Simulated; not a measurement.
# P2Lu, PBEsol with spin-orbit coupling: a self-consistent calculation at fixed positions

Program: an electronic-structure code (development build), plane waves with its own PAW datasets. The cell is a known structure type with other elements put in, then strained and with its atoms displaced. It was generated, and needn't be a real material.

## Input

Lengths are in Å, energies in eV and positions fractional. Keys for the starting density, mixing and convergence are left out.

```yaml
crystal:
  lattice:
    - [4.630071, -0.073667, -0.043287]
    - [-2.378833, 4.081929, 0.018836]
    - [-0.028297, -0.002119, 3.141276]
  atoms:
    - { symbol: P, position: [0.36391, 0.631047, 0.444905] }
    - { symbol: P, position: [0.642151, 0.325351, 0.558475] }
    - { symbol: Lu, position: [0.094423, 0.050494, 0.97454] }
kpoints:
  mp_grid: { grid: [5, 5, 6], shift: [0.0, 0.5, 0.0] }
magnetization:
  noncollinear: true
  spin_orbit: true
scf:
  occupations: { method: fermi_dirac, width: 0.0249 }
hamiltonian:
  pseudopotentials: { kind: paw_fr }
  xc: pbesol
basis:
  ecutwfc: 420
```

## Result

- Free energy: -16109.0954 eV per cell, -5369.6985 eV per atom (its zero depends on the PAW datasets)
- Energy extrapolated to zero smearing: -16109.0937 eV per cell
- Valence electrons: 35
- k-points at the start of the run: 76
- Spin: spinor wavefunctions, with every site's spin moment under 0.01 μB

Electrons near each atom are the smooth valence density's integral over a sphere (radii in Å: P 1.39, Lu 1.40). The spheres may overlap, only waves up to 11 Å⁻¹ are summed, and the values aren't ionic charges.

| Atom | Electrons |
|---|---|
| P 1 | 4.37 |
| P 2 | 4.46 |
| Lu 3 | 22.97 |

Long-wave Fourier components of the smooth valence density, as its integral over the cell times exp(-iG·r), in electrons:

| h k l | d, Å | Re | Im |
|---|---|---|---|
| 1 -1 0 | 4.073 | 17.7 | -5.22 |
| 0 1 0 | 4.044 | 15.6 | -6.71 |
| 1 0 0 | 3.963 | 12.7 | -11.0 |
| 0 0 1 | 3.141 | 13.7 | 2.86 |
| 1 -1 -1 | 2.506 | 13.6 | -6.41 |
| 0 1 -1 | 2.483 | 13.9 | -6.88 |
| 1 0 -1 | 2.482 | 12.7 | -10.3 |
| 0 1 1 | 2.478 | 16.5 | -2.15 |
| 1 -1 1 | 2.469 | 16.1 | -1.91 |
| 1 0 1 | 2.442 | 14.2 | -6.31 |
| 1 -2 0 | 2.362 | 16.2 | 0.14 |
| 2 -1 0 | 2.314 | 10.6 | -11.2 |
| 1 1 0 | 2.298 | 10.0 | -11.0 |
| 2 -2 0 | 2.036 | 10.3 | -6.52 |

This state isn't known to be the ground state.
